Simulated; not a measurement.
# In2Bi4S8Br2, a composed functional: a self-consistent calculation at fixed positions

Program: an electronic-structure code (development build), plane waves with its own PAW datasets. The cell is a known structure type with other elements put in, at an estimated volume. It was generated, and needn't be a real material.

## Input

Lengths are in Å, energies in eV and positions fractional. Keys for the starting density, mixing and convergence are left out.

```yaml
crystal:
  lattice:
    - [0.0, 3.994645, 0.0]
    - [10.113813, -1.997323, 0.0]
    - [-4.635925, 1.997323, -10.237663]
  atoms:
    - { symbol: In, position: [0.8375, 0.1126, 0.4376] }
    - { symbol: In, position: [0.1625, 0.8874, 0.5624] }
    - { symbol: Bi, position: [0.20117, 0.30474, 0.9024] }
    - { symbol: Bi, position: [0.79883, 0.69526, 0.0976] }
    - { symbol: Bi, position: [0.5478, 0.3252, 0.2296] }
    - { symbol: Bi, position: [0.4522, 0.6748, 0.7704] }
    - { symbol: S, position: [0.2851, 0.9169, 0.3467] }
    - { symbol: S, position: [0.7149, 0.0831, 0.6533] }
    - { symbol: S, position: [0.5941, 0.1646, 0.9764] }
    - { symbol: S, position: [0.4059, 0.8354, 0.0236] }
    - { symbol: S, position: [0.1784, 0.5019, 0.1451] }
    - { symbol: S, position: [0.8216, 0.4981, 0.8549] }
    - { symbol: S, position: [0.9592, 0.1366, 0.2182] }
    - { symbol: S, position: [0.0408, 0.8634, 0.7818] }
    - { symbol: Br, position: [0.3964, 0.3278, 0.535] }
    - { symbol: Br, position: [0.6036, 0.6722, 0.465] }
kpoints:
  mp_grid: { grid: [5, 2, 2], shift: [0.0, 0.5, 0.0] }
magnetization:
  spin_polarized: false
scf:
  occupations: { method: fermi_dirac }
  lower_state_search: "off"
hamiltonian:
  pseudopotentials: { kind: paw }
  xc: { exchange: r2scan, correlation: pbe }
basis:
  ecutwfc: 500
```

## Result

- Free energy: -73702.2371 eV per cell, -4606.3898 eV per atom (its zero depends on the PAW datasets)
- Energy extrapolated to zero smearing: -73702.2371 eV per cell
- Valence electrons: 148
- k-points at the start of the run: 10
- Spin: not polarised

Electrons near each atom are the smooth valence density's integral over a sphere (radii in Å: In 1.40, Bi 1.40, S 1.32, Br 1.40). The spheres may overlap, only waves up to 11 Å⁻¹ are summed, and the values aren't ionic charges.

| Atom | Electrons |
|---|---|
| In 1 | 11.28 |
| In 2 | 11.28 |
| Bi 3 | 12.56 |
| Bi 4 | 12.56 |
| Bi 5 | 12.58 |
| Bi 6 | 12.58 |
| S 7 | 5.32 |
| S 8 | 5.32 |
| S 9 | 5.26 |
| S 10 | 5.26 |
| S 11 | 5.30 |
| S 12 | 5.30 |
| S 13 | 5.28 |
| S 14 | 5.28 |
| Br 15 | 6.13 |
| Br 16 | 6.13 |

Long-wave Fourier components of the smooth valence density, as its integral over the cell times exp(-iG·r), in electrons:

| h k l | d, Å | Re | Im |
|---|---|---|---|
| 0 0 1 | 10.238 | 4.96 | 0.00 |
| 0 1 0 | 9.213 | 2.03 | 0.00 |
| 0 1 -1 | 8.918 | -10.4 | 0.00 |
| 0 1 1 | 5.767 | -36.1 | 0.00 |
| 0 1 -2 | 5.551 | -3.51 | 0.00 |
| 0 0 2 | 5.119 | 4.45 | 0.00 |
| 0 2 -1 | 5.053 | -14.0 | 0.00 |
| 0 2 0 | 4.607 | -24.3 | 0.00 |
| 0 2 -2 | 4.459 | -2.70 | 0.00 |
| 1 0 0 | 3.898 | -7.43 | 0.00 |
| 1 -1 1 | 3.898 | -7.43 | 0.00 |
| 0 1 2 | 3.851 | 25.6 | 0.00 |
| 1 -1 0 | 3.775 | 11.7 | 0.00 |
| 1 0 1 | 3.775 | 11.7 | 0.00 |

This state isn't known to be the ground state.
